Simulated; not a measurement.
# Ir3Hf3Sn3, PBE: a self-consistent calculation at fixed positions

Program: an electronic-structure code (development build), plane waves with its own PAW datasets. The cell is a known structure type with other elements put in, then strained and with its atoms displaced. It was generated, and needn't be a real material.

## Input

Lengths are in Å, energies in eV and positions fractional. Keys for the starting density, mixing and convergence are left out.

```yaml
crystal:
  lattice:
    - [7.387716, -0.192953, -0.28196]
    - [-3.86096, 6.35973, 0.164611]
    - [-0.141019, 0.013647, 3.684051]
  atoms:
    - { symbol: Ir, position: [0.014168, 0.988815, 0.492639] }
    - { symbol: Hf, position: [0.548191, 0.962392, 0.605024] }
    - { symbol: Hf, position: [0.413066, 0.419716, 0.520805] }
    - { symbol: Hf, position: [0.013776, 0.605292, 0.487566] }
    - { symbol: Sn, position: [0.229999, 0.038394, 0.00303] }
    - { symbol: Sn, position: [0.718442, 0.763631, 0.071801] }
    - { symbol: Sn, position: [0.025191, 0.2614, 0.990185] }
    - { symbol: Ir, position: [0.319069, 0.659235, 0.997061] }
    - { symbol: Ir, position: [0.664117, 0.345064, 0.972191] }
kpoints:
  mp_grid: { grid: [3, 3, 5], shift: [0.0, 0.0, 0.5] }
magnetization:
  spin_polarized: false
scf:
  occupations: { method: fermi_dirac }
  lower_state_search: "off"
hamiltonian:
  pseudopotentials: { kind: paw }
  xc: pbe
basis:
  ecutwfc: 420
```

## Result

- Free energy: -101044.0208 eV per cell, -11227.1134 eV per atom (its zero depends on the PAW datasets)
- Energy extrapolated to zero smearing: -101043.9662 eV per cell
- Valence electrons: 171
- k-points at the start of the run: 23
- Spin: not polarised

Electrons near each atom are the smooth valence density's integral over a sphere (radii in Å: Ir 1.40, Hf 1.40, Sn 1.40). The spheres may overlap, only waves up to 11 Å⁻¹ are summed, and the values aren't ionic charges.

| Atom | Electrons |
|---|---|
| Ir 1 | 16.71 |
| Hf 2 | 24.04 |
| Hf 3 | 24.06 |
| Hf 4 | 23.94 |
| Sn 5 | 12.98 |
| Sn 6 | 12.73 |
| Sn 7 | 12.60 |
| Ir 8 | 16.40 |
| Ir 9 | 15.99 |

Long-wave Fourier components of the smooth valence density, as its integral over the cell times exp(-iG·r), in electrons:

| h k l | d, Å | Re | Im |
|---|---|---|---|
| 1 -1 0 | 6.497 | 1.20 | 1.05 |
| 0 1 0 | 6.257 | -5.85 | 6.87 |
| 1 0 0 | 6.206 | -7.00 | -11.2 |
| 1 -2 0 | 3.714 | 9.62 | 23.6 |
| 2 -1 0 | 3.682 | 4.16 | -21.5 |
| 0 0 1 | 3.676 | -14.9 | 11.0 |
| 1 1 0 | 3.550 | -1.42 | 12.3 |
| 1 -1 -1 | 3.299 | 4.81 | 17.0 |
| 1 0 -1 | 3.252 | -1.49 | 19.1 |
| 2 -2 0 | 3.248 | 25.2 | -2.59 |
| 0 1 1 | 3.176 | 7.28 | -1.45 |
| 0 1 -1 | 3.163 | -2.70 | -16.6 |
| 0 2 0 | 3.128 | 22.6 | 6.32 |
| 1 -1 1 | 3.108 | -4.52 | -5.29 |

This state isn't known to be the ground state.
